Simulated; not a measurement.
# Se6Ga4, r2SCAN: a self-consistent calculation at fixed positions

Program: an electronic-structure code (development build), plane waves with its own PAW datasets. The cell matches entry 2020137 of the Crystallography Open Database, at 0.980 times its volume per atom.

## Input

Lengths are in Å, energies in eV and positions fractional. Keys for the starting density, mixing and convergence are left out.

```yaml
crystal:
  lattice:
    - [-3.30789811, 0.0, 5.78633828]
    - [2.05756229, -6.28769842, 0.0]
    - [3.30789811, 0.0, 5.78633828]
  atoms:
    - { symbol: Se, position: [0.8983, 0.8927, 0.6161] }
    - { symbol: Se, position: [0.3839, 0.3927, 0.1017] }
    - { symbol: Se, position: [0.586, 0.8884, 0.2504] }
    - { symbol: Se, position: [0.7496, 0.3884, 0.414] }
    - { symbol: Ga, position: [0.2733, 0.0033, 0.2131] }
    - { symbol: Ga, position: [0.7869, 0.5033, 0.7267] }
    - { symbol: Ga, position: [0.5798, 0.0, 0.5798] }
    - { symbol: Ga, position: [0.4202, 0.5, 0.4202] }
    - { symbol: Se, position: [0.2105, 0.8632, 0.9481] }
    - { symbol: Se, position: [0.0519, 0.3632, 0.7895] }
kpoints:
  mp_grid: { grid: [3, 3, 3], shift: [0.0, 0.0, 0.0] }
magnetization:
  spin_polarized: false
scf:
  occupations: { method: tetrahedron }
  lower_state_search: "off"
hamiltonian:
  pseudopotentials: { kind: paw }
  xc: r2scan
basis:
  ecutwfc: 500
```

## Result

- Free energy: -48036.7595 eV per cell, -4803.6760 eV per atom (its zero depends on the PAW datasets)
- Valence electrons: 148
- k-points at the start of the run: 10
- Spin: not polarised

Electrons near each atom are the smooth valence density's integral over a sphere (radii in Å: Se 1.40, Ga 1.40). The spheres may overlap, only waves up to 11 Å⁻¹ are summed, and the values aren't ionic charges.

| Atom | Electrons |
|---|---|
| Se 1 | 15.15 |
| Se 2 | 15.15 |
| Se 3 | 15.15 |
| Se 4 | 15.15 |
| Ga 5 | 12.22 |
| Ga 6 | 12.22 |
| Ga 7 | 12.20 |
| Ga 8 | 12.20 |
| Se 9 | 15.13 |
| Se 10 | 15.13 |

Long-wave Fourier components of the smooth valence density, as its integral over the cell times exp(-iG·r), in electrons:

| h k l | d, Å | Re | Im |
|---|---|---|---|
| 1 0 1 | 5.786 | -8.56 | 0.00 |
| 0 0 1 | 5.525 | -13.2 | -1.84 |
| 1 0 0 | 5.525 | -13.2 | 1.84 |
| 0 1 1 | 4.861 | 2.62 | -6.79 |
| 1 -1 0 | 4.861 | -2.62 | -6.79 |
| 1 1 1 | 4.258 | 0.77 | -14.9 |
| 1 -1 1 | 4.258 | -0.77 | -14.9 |
| 0 1 -1 | 3.681 | 2.72 | 8.96 |
| 1 1 0 | 3.681 | -2.72 | -8.96 |
| 1 0 2 | 3.288 | -4.74 | -2.21 |
| 2 0 1 | 3.288 | -4.74 | 2.21 |
| 1 0 -1 | 3.144 | 18.0 | -70.7 |
| 0 2 0 | 3.144 | 42.5 | 65.6 |
| 1 1 2 | 3.130 | 63.4 | 43.0 |

This state isn't known to be the ground state.
